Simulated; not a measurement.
# FeSc3P4, PBE: a self-consistent calculation at fixed positions

Program: an electronic-structure code (development build), plane waves with its own PAW datasets. The cell is a known structure type with other elements put in, at an estimated volume. It was generated, and needn't be a real material.

## Input

Lengths are in Å, energies in eV and positions fractional. Keys for the starting density, mixing and convergence are left out.

```yaml
crystal:
  lattice:
    - [0.0, 4.874299, 0.0]
    - [3.747552, 0.0, 0.0]
    - [1.873776, 2.437149, -6.727718]
  atoms:
    - { symbol: Fe, position: [0.0, 0.5, 0.0] }
    - { symbol: Sc, position: [0.5, 0.0, 0.0] }
    - { symbol: Sc, position: [0.81111, 0.81111, 0.37778] }
    - { symbol: Sc, position: [0.18889, 0.18889, 0.62222] }
    - { symbol: P, position: [0.4598, 0.6252, 0.7496] }
    - { symbol: P, position: [0.7906, 0.6252, 0.7496] }
    - { symbol: P, position: [0.5402, 0.3748, 0.2504] }
    - { symbol: P, position: [0.2094, 0.3748, 0.2504] }
kpoints:
  mp_grid: { grid: [4, 5, 3], shift: [0.5, 0.0, 0.5] }
magnetization:
  spin_polarized: false
scf:
  occupations: { method: fermi_dirac }
  lower_state_search: "off"
hamiltonian:
  pseudopotentials: { kind: paw }
  xc: pbe
basis:
  ecutwfc: 420
```

## Result

- Free energy: -13908.4432 eV per cell, -1738.5554 eV per atom (its zero depends on the PAW datasets)
- Energy extrapolated to zero smearing: -13908.3335 eV per cell
- Valence electrons: 69
- k-points at the start of the run: 30
- Spin: not polarised

Electrons near each atom are the smooth valence density's integral over a sphere (radii in Å: Fe 1.40, Sc 1.40, P 1.39). The spheres may overlap, only waves up to 11 Å⁻¹ are summed, and the values aren't ionic charges.

| Atom | Electrons |
|---|---|
| Fe 1 | 15.94 |
| Sc 2 | 9.86 |
| Sc 3 | 9.79 |
| Sc 4 | 9.79 |
| P 5 | 5.87 |
| P 6 | 5.87 |
| P 7 | 5.87 |
| P 8 | 5.87 |

Long-wave Fourier components of the smooth valence density, as its integral over the cell times exp(-iG·r), in electrons:

| h k l | d, Å | Re | Im |
|---|---|---|---|
| 0 0 1 | 6.728 | 10.6 | 0.00 |
| 1 0 0 | 4.583 | 7.00 | 0.00 |
| 1 0 1 | 4.583 | 7.00 | 0.00 |
| 0 1 0 | 3.610 | -6.84 | 0.00 |
| 0 1 1 | 3.610 | -6.84 | 0.00 |
| 0 0 2 | 3.364 | 10.6 | 0.00 |
| 1 0 2 | 3.300 | -4.00 | 0.00 |
| 1 0 -1 | 3.300 | -4.00 | 0.00 |
| 1 1 1 | 2.971 | -1.29 | 0.00 |
| 1 -1 0 | 2.971 | -1.29 | 0.00 |
| 0 1 2 | 2.876 | -11.4 | 0.00 |
| 0 1 -1 | 2.876 | -11.4 | 0.00 |
| 1 1 0 | 2.718 | -24.9 | 0.00 |
| 1 1 2 | 2.718 | -25.0 | 0.00 |

This state isn't known to be the ground state.
